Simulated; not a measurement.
# Sr2As4Cu8, PBE: a self-consistent calculation at fixed positions

Program: an electronic-structure code (development build), plane waves with its own PAW datasets. The cell is disordered. It was generated, and needn't be a real material.

## Input

Lengths are in Å, energies in eV and positions fractional. Keys for the starting density, mixing and convergence are left out.

```yaml
crystal:
  lattice:
    - [6.574379, 0.073758, 0.373475]
    - [-1.521571, 6.856359, 1.205275]
    - [-0.733645, 0.323676, 5.616532]
  atoms:
    - { symbol: Sr, position: [0.154153, 0.758207, 0.531971] }
    - { symbol: Sr, position: [0.850985, 0.788683, 0.037174] }
    - { symbol: As, position: [0.407514, 0.097158, 0.791739] }
    - { symbol: As, position: [0.833175, 0.069881, 0.594397] }
    - { symbol: As, position: [0.591782, 0.790906, 0.539459] }
    - { symbol: As, position: [0.140915, 0.234783, 0.384257] }
    - { symbol: Cu, position: [0.455348, 0.475364, 0.42857] }
    - { symbol: Cu, position: [0.734284, 0.169266, 0.020302] }
    - { symbol: Cu, position: [0.428793, 0.804483, 0.127945] }
    - { symbol: Cu, position: [0.117846, 0.165731, 0.97532] }
    - { symbol: Cu, position: [0.763397, 0.507851, 0.726241] }
    - { symbol: Cu, position: [0.812686, 0.394808, 0.343949] }
    - { symbol: Cu, position: [0.472429, 0.113104, 0.366508] }
    - { symbol: Cu, position: [0.089853, 0.496231, 0.017644] }
kpoints:
  mp_grid: { grid: [3, 3, 4], shift: [0.0, 0.0, 0.0] }
magnetization:
  spin_polarized: false
scf:
  occupations: { method: fermi_dirac }
  lower_state_search: "off"
hamiltonian:
  pseudopotentials: { kind: paw }
  xc: pbe
basis:
  ecutwfc: 420
```

## Result

- Free energy: -79511.5239 eV per cell, -5679.3946 eV per atom (its zero depends on the PAW datasets)
- Energy extrapolated to zero smearing: -79511.4252 eV per cell
- Valence electrons: 232
- k-points at the start of the run: 19
- Spin: not polarised

Electrons near each atom are the smooth valence density's integral over a sphere (radii in Å: Sr 1.40, As 1.40, Cu 1.40). The spheres may overlap, only waves up to 11 Å⁻¹ are summed, and the values aren't ionic charges.

| Atom | Electrons |
|---|---|
| Sr 1 | 8.17 |
| Sr 2 | 8.20 |
| As 3 | 14.12 |
| As 4 | 14.30 |
| As 5 | 14.36 |
| As 6 | 14.28 |
| Cu 7 | 18.56 |
| Cu 8 | 18.51 |
| Cu 9 | 18.52 |
| Cu 10 | 18.57 |
| Cu 11 | 18.53 |
| Cu 12 | 18.63 |
| Cu 13 | 18.66 |
| Cu 14 | 18.54 |

Long-wave Fourier components of the smooth valence density, as its integral over the cell times exp(-iG·r), in electrons:

| h k l | d, Å | Re | Im |
|---|---|---|---|
| 0 1 0 | 6.786 | 0.41 | -37.0 |
| 1 0 0 | 6.460 | -13.9 | 15.7 |
| 0 0 1 | 5.492 | -5.60 | -17.4 |
| 1 -1 0 | 5.169 | -23.3 | 9.72 |
| 0 1 1 | 4.883 | 2.51 | 3.00 |
| 1 1 0 | 4.306 | -17.7 | -32.6 |
| 1 0 -1 | 4.237 | 46.9 | -25.1 |
| 1 -1 -1 | 4.218 | -39.5 | 0.14 |
| 1 0 1 | 4.133 | 16.9 | -0.64 |
| 0 1 -1 | 3.840 | 18.0 | -8.45 |
| 1 1 1 | 3.637 | -15.3 | -4.42 |
| 1 -1 1 | 3.431 | -7.27 | 28.3 |
| 0 2 0 | 3.393 | 4.53 | -25.4 |
| 0 2 1 | 3.259 | 9.38 | 4.26 |

This state isn't known to be the ground state.
